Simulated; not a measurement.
# CrF3Tl, PBE +U: a self-consistent calculation at fixed positions

Program: an electronic-structure code (development build), plane waves with its own PAW datasets. The cell is a known structure type with other elements put in, at an estimated volume. It was generated, and needn't be a real material.

## Input

Lengths are in Å, energies in eV and positions fractional. Keys for the starting density, mixing and convergence are left out.

```yaml
crystal:
  lattice:
    - [4.14094178, 0.0, 0.0]
    - [0.0, 4.14094178, 0.0]
    - [0.0, 0.0, 4.14094178]
  atoms:
    - { symbol: Cr, position: [0.0, 0.0, 0.0], spin: 3.0 }
    - { symbol: F, position: [0.5, 0.0, 0.0] }
    - { symbol: F, position: [0.0, 0.5, 0.0] }
    - { symbol: F, position: [0.0, 0.0, 0.5] }
    - { symbol: Tl, position: [0.5, 0.5, 0.5] }
kpoints:
  mp_grid: { grid: [4, 4, 4], shift: [0.5, 0.5, 0.5] }
magnetization:
  spin_polarized: true
scf:
  occupations: { method: fermi_dirac, width: 0.0143 }
hamiltonian:
  pseudopotentials: { kind: paw }
  xc: pbe
  hubbard:
    sites: [{ species: Cr, l: d, u_eff: 2.6 }]
    projectors: all-electron-ortho-atomic
basis:
  ecutwfc: 420
```

## Result

- Free energy: -17247.7460 eV per cell, -3449.5492 eV per atom (its zero depends on the PAW datasets)
- Energy extrapolated to zero smearing: -17247.7460 eV per cell
- Valence electrons: 48
- k-points at the start of the run: 4
- Spin: collinear
- Total spin moment of the cell: about 4.0 μB

Electrons near each atom are the smooth valence density's integral over a sphere (radii in Å: Cr 1.40, F 0.96, Tl 1.40). The spheres may overlap, only waves up to 11 Å⁻¹ are summed, and the values aren't ionic charges. The spin moments are the program's own, from other spheres that don't overlap.

| Atom | Electrons | Spin moment, μB |
|---|---|---|
| Cr 1 | 13.38 | 3.24 |
| F 2 | 6.72 | 0.01 |
| F 3 | 6.72 | 0.01 |
| F 4 | 6.72 | 0.01 |
| Tl 5 | 11.14 | 0.00 |

Eigenvalues of the Hubbard occupation matrices (spin up; spin down):

- Cr 1 3d: 0.60 0.60 0.99 0.99 0.99; 0.04 0.04 0.04 0.10 0.10

Long-wave Fourier components of the smooth valence density, as its integral over the cell times exp(-iG·r), in electrons:

| h k l | d, Å | Re | Im |
|---|---|---|---|
| 0 0 1 | 4.141 | 8.18 | 0.00 |
| 0 1 0 | 4.141 | 8.18 | 0.00 |
| 1 0 0 | 4.141 | 8.18 | 0.00 |
| 0 1 1 | 2.928 | 10.6 | 0.00 |
| 0 1 -1 | 2.928 | 10.6 | 0.00 |
| 1 0 1 | 2.928 | 10.6 | 0.00 |
| 1 0 -1 | 2.928 | 10.6 | 0.00 |
| 1 1 0 | 2.928 | 10.6 | 0.00 |
| 1 -1 0 | 2.928 | 10.6 | 0.00 |
| 1 1 1 | 2.391 | -11.4 | 0.00 |
| 1 1 -1 | 2.391 | -11.4 | 0.00 |
| 1 -1 1 | 2.391 | -11.4 | 0.00 |
| 1 -1 -1 | 2.391 | -11.4 | 0.00 |
| 0 0 2 | 2.071 | 23.5 | 0.00 |

This state isn't known to be the ground state.
